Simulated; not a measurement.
# Co4C4O12, PBE +U: a self-consistent calculation at fixed positions

Program: an electronic-structure code (development build), plane waves with its own PAW datasets. The cell matches entry 1548825 of the Crystallography Open Database, at 0.994 times its volume per atom.

## Input

Lengths are in Å, energies in eV and positions fractional. Keys for the starting density, mixing and convergence are left out.

```yaml
crystal:
  lattice:
    - [2.32613944, -1.3429915, 9.95496665]
    - [-2.32613944, 1.34300148, 4.97748332]
    - [2.32613944, 4.02899446, 0.0]
  atoms:
    - { symbol: Co, position: [0.0, 0.0, 0.0], spin: 3.0 }
    - { symbol: Co, position: [0.5, 0.0, 0.5], spin: 3.0 }
    - { symbol: Co, position: [0.0, 0.5, 0.5], spin: -3.0 }
    - { symbol: Co, position: [0.5, 0.5, 0.0], spin: -3.0 }
    - { symbol: C, position: [0.25, 0.25, 0.0] }
    - { symbol: C, position: [0.75, 0.25, 0.5] }
    - { symbol: C, position: [0.25, 0.75, 0.5] }
    - { symbol: C, position: [0.75, 0.75, 0.0] }
    - { symbol: O, position: [0.3883, 0.9734, 0.1383] }
    - { symbol: O, position: [0.8883, 0.9734, 0.6383] }
    - { symbol: O, position: [0.1117, 0.5266, 0.1383] }
    - { symbol: O, position: [0.6117, 0.5266, 0.6383] }
    - { symbol: O, position: [0.25, 0.25, 0.7234] }
    - { symbol: O, position: [0.75, 0.25, 0.2234] }
    - { symbol: O, position: [0.1117, 0.0266, 0.3617] }
    - { symbol: O, position: [0.6117, 0.0266, 0.8617] }
    - { symbol: O, position: [0.3883, 0.4734, 0.3617] }
    - { symbol: O, position: [0.8883, 0.4734, 0.8617] }
    - { symbol: O, position: [0.25, 0.75, 0.7766] }
    - { symbol: O, position: [0.75, 0.75, 0.2766] }
kpoints:
  mp_grid: { grid: [3, 5, 4], shift: [0.5, 0.5, 0.0] }
magnetization:
  spin_polarized: true
scf:
  occupations: { method: cold, width: 0.0594 }
hamiltonian:
  pseudopotentials: { kind: paw }
  xc: pbe
  hubbard:
    projectors: all-electron-ortho-atomic
    sites: [{ species: Co, l: d, u: 5.83, j: 0.71 }]
total_charge: -2
basis:
  ecutwfc: 420
```

## Result

- Free energy: -28286.7645 eV per cell, -1414.3382 eV per atom (its zero depends on the PAW datasets)
- Energy extrapolated to zero smearing: -28286.7645 eV per cell
- Valence electrons: 158
- k-points at the start of the run: 31 (the crystal's symmetry wasn't imposed)
- Spin: collinear
- Total spin moment of the cell: about 2.0 μB

Electrons near each atom are the smooth valence density's integral over a sphere (radii in Å: Co 1.39, C 1.06, O 0.95). The spheres may overlap, only waves up to 11 Å⁻¹ are summed, and the values aren't ionic charges. The spin moments are the program's own, from other spheres that don't overlap.

| Atom | Electrons | Spin moment, μB |
|---|---|---|
| Co 1 | 16.43 | 2.60 |
| Co 2 | 16.43 | 2.60 |
| Co 3 | 16.82 | -1.77 |
| Co 4 | 16.82 | -1.77 |
| C 5 | 5.99 | 0.00 |
| C 6 | 5.99 | 0.00 |
| C 7 | 5.99 | 0.00 |
| C 8 | 5.99 | 0.00 |
| O 9 | 6.02 | 0.01 |
| O 10 | 6.02 | 0.01 |
| O 11 | 6.02 | 0.01 |
| O 12 | 6.02 | 0.01 |
| O 13 | 6.02 | 0.01 |
| O 14 | 6.02 | 0.01 |
| O 15 | 6.02 | 0.01 |
| O 16 | 6.02 | 0.01 |
| O 17 | 6.02 | 0.01 |
| O 18 | 6.02 | 0.01 |
| O 19 | 6.02 | 0.01 |
| O 20 | 6.02 | 0.01 |

Long-wave Fourier components of the smooth valence density, as its integral over the cell times exp(-iG·r), in electrons:

| h k l | d, Å | Re | Im |
|---|---|---|---|
| 2 1 0 | 4.978 | -0.53 | 0.00 |
| 1 0 -1 | 3.890 | -0.66 | 0.00 |
| 1 0 1 | 3.890 | -0.66 | 0.00 |
| 0 1 0 | 3.890 | -0.66 | 0.00 |
| 1 1 1 | 3.546 | 31.5 | 0.00 |
| 2 0 0 | 3.546 | 31.5 | 0.00 |
| 1 1 -1 | 3.546 | 31.5 | 0.00 |
| 3 1 1 | 2.738 | 66.4 | 0.00 |
| 2 2 0 | 2.738 | 66.4 | 0.00 |
| 3 1 -1 | 2.738 | 66.4 | 0.00 |
| 4 2 0 | 2.489 | -7.74 | 0.00 |
| 3 2 1 | 2.399 | -0.46 | 0.00 |
| 4 1 0 | 2.399 | -0.46 | 0.00 |
| 3 2 -1 | 2.399 | -0.46 | 0.00 |

This state isn't known to be the ground state.
